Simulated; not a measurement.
# Mg2Mo2N4, PBE with spin-orbit coupling: a self-consistent calculation at fixed positions

Program: an electronic-structure code (development build), plane waves with its own PAW datasets. The cell is strained, with displaced atoms. It was generated, and needn't be a real material.

## Input

Lengths are in Å, energies in eV and positions fractional. Keys for the starting density, mixing and convergence are left out.

```yaml
crystal:
  lattice:
    - [2.902246, -0.000362, -0.064334]
    - [-1.451431, 2.581898, 0.017214]
    - [-0.233179, -0.062579, 10.477703]
  atoms:
    - { symbol: Mg, position: [0.046475, 0.047893, 0.002768] }
    - { symbol: Mg, position: [0.027426, 0.012264, 0.498948] }
    - { symbol: Mo, position: [0.341455, 0.648056, 0.750946], spin: 2, spin_axis: [-0.02225, -0.00597, 0.99973] }
    - { symbol: Mo, position: [0.644427, 0.366624, 0.254233], spin: 2, spin_axis: [-0.02225, -0.00597, 0.99973] }
    - { symbol: "N", position: [0.297181, 0.640714, 0.134424] }
    - { symbol: "N", position: [0.648952, 0.29271, 0.639395] }
    - { symbol: "N", position: [0.330446, 0.667775, 0.358256] }
    - { symbol: "N", position: [0.682743, 0.332969, 0.864437] }
kpoints:
  mp_grid: { grid: [7, 7, 2], shift: [0.0, 0.5, 0.0] }
magnetization:
  noncollinear: true
  spin_orbit: true
scf:
  occupations: { method: fermi_dirac }
hamiltonian:
  pseudopotentials: { kind: paw_fr }
  xc: pbe
basis:
  ecutwfc: 420
```

## Result

- Free energy: -15303.7468 eV per cell, -1912.9683 eV per atom (its zero depends on the PAW datasets)
- Energy extrapolated to zero smearing: -15303.7386 eV per cell
- Valence electrons: 68
- k-points at the start of the run: 98
- Spin: spinor wavefunctions, with every site's spin moment under 0.01 μB

Electrons near each atom are the smooth valence density's integral over a sphere (radii in Å: Mg 1.40, Mo 1.40, N 1.02). The spheres may overlap, only waves up to 11 Å⁻¹ are summed, and the values aren't ionic charges.

| Atom | Electrons |
|---|---|
| Mg 1 | 9.59 |
| Mg 2 | 9.47 |
| Mo 3 | 13.45 |
| Mo 4 | 13.56 |
| N 5 | 5.07 |
| N 6 | 5.10 |
| N 7 | 5.19 |
| N 8 | 5.09 |

Long-wave Fourier components of the smooth valence density, as the integral over the cell of the density times exp(-iG·r), in electrons:

| h k l | d, Å | Re | Im |
|---|---|---|---|
| 0 0 1 | 10.469 | 0.00 | -0.24 |
| 0 0 2 | 5.235 | -7.96 | 0.49 |
| 0 0 3 | 3.490 | 0.96 | -0.48 |
| 0 0 4 | 2.617 | 14.8 | -1.40 |
| 0 1 0 | 2.582 | -0.96 | -2.71 |
| 1 -1 0 | 2.529 | 3.08 | -0.58 |
| 1 0 0 | 2.528 | 0.22 | -3.72 |
| 0 1 -1 | 2.513 | 0.98 | -2.38 |
| 0 1 1 | 2.500 | -2.93 | -0.15 |
| 1 0 -1 | 2.482 | -1.61 | -0.72 |
| 1 -1 -1 | 2.477 | 4.55 | 2.33 |
| 1 -1 1 | 2.440 | -4.54 | -0.65 |
| 1 0 1 | 2.433 | 2.69 | -1.10 |
| 0 1 -2 | 2.326 | 20.4 | -2.07 |

This state isn't known to be the ground state.
